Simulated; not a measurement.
# Ca2In4P3Ge, r2SCAN: a self-consistent calculation at fixed positions

Program: an electronic-structure code (development build), plane waves with its own PAW datasets. The cell is a crystal's, with a point defect. It was generated, and needn't be a real material.

## Input

Lengths are in Å, energies in eV and positions fractional. Keys for the starting density, mixing and convergence are left out.

```yaml
crystal:
  lattice:
    - [1.962782, 3.416954, -0.022953]
    - [-1.965231, 3.418368, -0.006756]
    - [-0.070103, -0.07424, 16.992083]
  atoms:
    - { symbol: Ca, position: [0.972719, 0.008874, 0.496774] }
    - { symbol: Ca, position: [0.00925, 0.97972, 0.995464] }
    - { symbol: In, position: [0.671812, 0.663064, 0.328807] }
    - { symbol: In, position: [0.352092, 0.335655, 0.829623] }
    - { symbol: In, position: [0.631274, 0.670869, 0.165471] }
    - { symbol: In, position: [0.333091, 0.295706, 0.661003] }
    - { symbol: P, position: [0.328844, 0.347235, 0.398693] }
    - { symbol: P, position: [0.660662, 0.644173, 0.904218] }
    - { symbol: Ge, position: [0.274903, 0.353806, 0.104071] }
    - { symbol: P, position: [0.654084, 0.62463, 0.598905] }
kpoints:
  mp_grid: { grid: [5, 5, 1], shift: [0.0, 0.0, 0.5] }
magnetization:
  spin_polarized: false
scf:
  occupations: { method: gaussian, width: 0.054 }
  lower_state_search: "off"
hamiltonian:
  pseudopotentials: { kind: paw }
  xc: r2scan
basis:
  ecutwfc: 500
```

## Result

- Free energy: -32676.1272 eV per cell, -3267.6127 eV per atom (its zero depends on the PAW datasets)
- Energy extrapolated to zero smearing: -32676.1233 eV per cell
- Valence electrons: 101
- k-points at the start of the run: 13
- Spin: not polarised

Electrons near each atom are the smooth valence density's integral over a sphere (radii in Å: Ca 1.40, In 1.40, P 1.39, Ge 1.40). The spheres may overlap, only waves up to 11 Å⁻¹ are summed, and the values aren't ionic charges.

| Atom | Electrons |
|---|---|
| Ca 1 | 8.56 |
| Ca 2 | 8.59 |
| In 3 | 11.57 |
| In 4 | 11.52 |
| In 5 | 11.73 |
| In 6 | 11.61 |
| P 7 | 4.71 |
| P 8 | 4.70 |
| Ge 9 | 13.25 |
| P 10 | 4.77 |

Long-wave Fourier components of the smooth valence density, as its integral over the cell times exp(-iG·r), in electrons:

| h k l | d, Å | Re | Im |
|---|---|---|---|
| 0 0 1 | 16.991 | 6.88 | -5.87 |
| 0 0 2 | 8.496 | 1.81 | -8.88 |
| 0 0 3 | 5.664 | -3.37 | -6.48 |
| 0 0 4 | 4.248 | -21.6 | -4.17 |
| 1 1 0 | 3.418 | -13.2 | 4.87 |
| 0 1 0 | 3.407 | -13.7 | -6.99 |
| 1 0 0 | 3.405 | -12.0 | -8.22 |
| 0 0 5 | 3.398 | -7.09 | 1.48 |
| 1 1 -1 | 3.356 | 13.5 | 1.26 |
| 1 0 -1 | 3.346 | -15.4 | -8.26 |
| 1 1 1 | 3.345 | -19.4 | 6.66 |
| 0 1 1 | 3.342 | 12.8 | 1.76 |
| 0 1 -1 | 3.338 | -21.8 | -6.96 |
| 1 0 1 | 3.331 | 12.5 | -6.95 |

This state isn't known to be the ground state.
